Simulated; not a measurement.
# Se4Cu2Al2, PBE +U: a self-consistent calculation at fixed positions

Program: an electronic-structure code (development build), plane waves with its own PAW datasets. The cell is disordered. It was generated, and needn't be a real material. It carries a charge of -1 e.

## Input

Lengths are in Å, energies in eV and positions fractional. Keys for the starting density, mixing and convergence are left out.

```yaml
crystal:
  lattice:
    - [6.16439, 0.567933, 0.483557]
    - [-0.042986, 6.124396, -1.29572]
    - [0.278314, -1.076745, 5.459942]
  atoms:
    - { symbol: Se, position: [0.026821, 0.441841, 0.894571] }
    - { symbol: Se, position: [0.067044, 0.106552, 0.349635] }
    - { symbol: Se, position: [0.298994, 0.989313, 0.714992] }
    - { symbol: Se, position: [0.069395, 0.595945, 0.449266] }
    - { symbol: Cu, position: [0.694245, 0.824522, 0.304259] }
    - { symbol: Cu, position: [0.820385, 0.019831, 0.887167] }
    - { symbol: Al, position: [0.457615, 0.412463, 0.053226] }
    - { symbol: Al, position: [0.571977, 0.502767, 0.576289] }
kpoints:
  mp_grid: { grid: [3, 3, 4], shift: [0.0, 0.0, 0.0] }
magnetization:
  spin_polarized: false
scf:
  occupations: { method: tetrahedron }
  lower_state_search: "off"
hamiltonian:
  pseudopotentials: { kind: paw }
  xc: pbe
  hubbard:
    projectors: atomic
    sites: [{ species: Cu, l: d, u: 1.94, j: 0.92 }]
total_charge: -1
basis:
  ecutwfc: 420
```

## Result

- Free energy: -36190.5206 eV per cell, -4523.8151 eV per atom (its zero depends on the PAW datasets)
- Valence electrons: 109
- k-points at the start of the run: 19
- Spin: not polarised

Electrons near each atom are the smooth valence density's integral over a sphere (radii in Å: Se 1.40, Cu 1.40, Al 1.40). The spheres may overlap, only waves up to 11 Å⁻¹ are summed, and the values aren't ionic charges.

| Atom | Electrons |
|---|---|
| Se 1 | 14.79 |
| Se 2 | 14.74 |
| Se 3 | 14.80 |
| Se 4 | 14.81 |
| Cu 5 | 18.06 |
| Cu 6 | 18.05 |
| Al 7 | 1.74 |
| Al 8 | 1.68 |

Eigenvalues of the Hubbard occupation matrices (for one spin):

- Cu 5 3d: 0.98 0.99 0.99 0.99 0.99
- Cu 6 3d: 0.98 0.99 0.99 0.99 0.99

Long-wave Fourier components of the smooth valence density, as the integral over the cell of the density times exp(-iG·r), in electrons:

| h k l | d, Å | Re | Im |
|---|---|---|---|
| 1 0 0 | 6.129 | 33.8 | 4.81 |
| 0 1 0 | 5.718 | 22.2 | 7.61 |
| 0 0 1 | 5.070 | -5.81 | 1.62 |
| 0 1 -1 | 4.896 | -11.3 | -17.6 |
| 1 1 0 | 4.454 | -22.1 | 0.57 |
| 1 0 1 | 4.222 | 11.9 | 15.1 |
| 1 -1 0 | 3.952 | 2.34 | 22.0 |
| 1 -1 1 | 3.901 | 7.82 | -8.63 |
| 1 1 -1 | 3.754 | 4.32 | -0.04 |
| 1 0 -1 | 3.653 | -11.2 | 13.3 |
| 0 1 1 | 3.206 | 13.7 | -8.02 |
| 0 2 -1 | 3.076 | 16.6 | -14.8 |
| 2 0 0 | 3.064 | -4.01 | -12.1 |
| 1 1 1 | 3.048 | 5.66 | 14.0 |

This state isn't known to be the ground state.
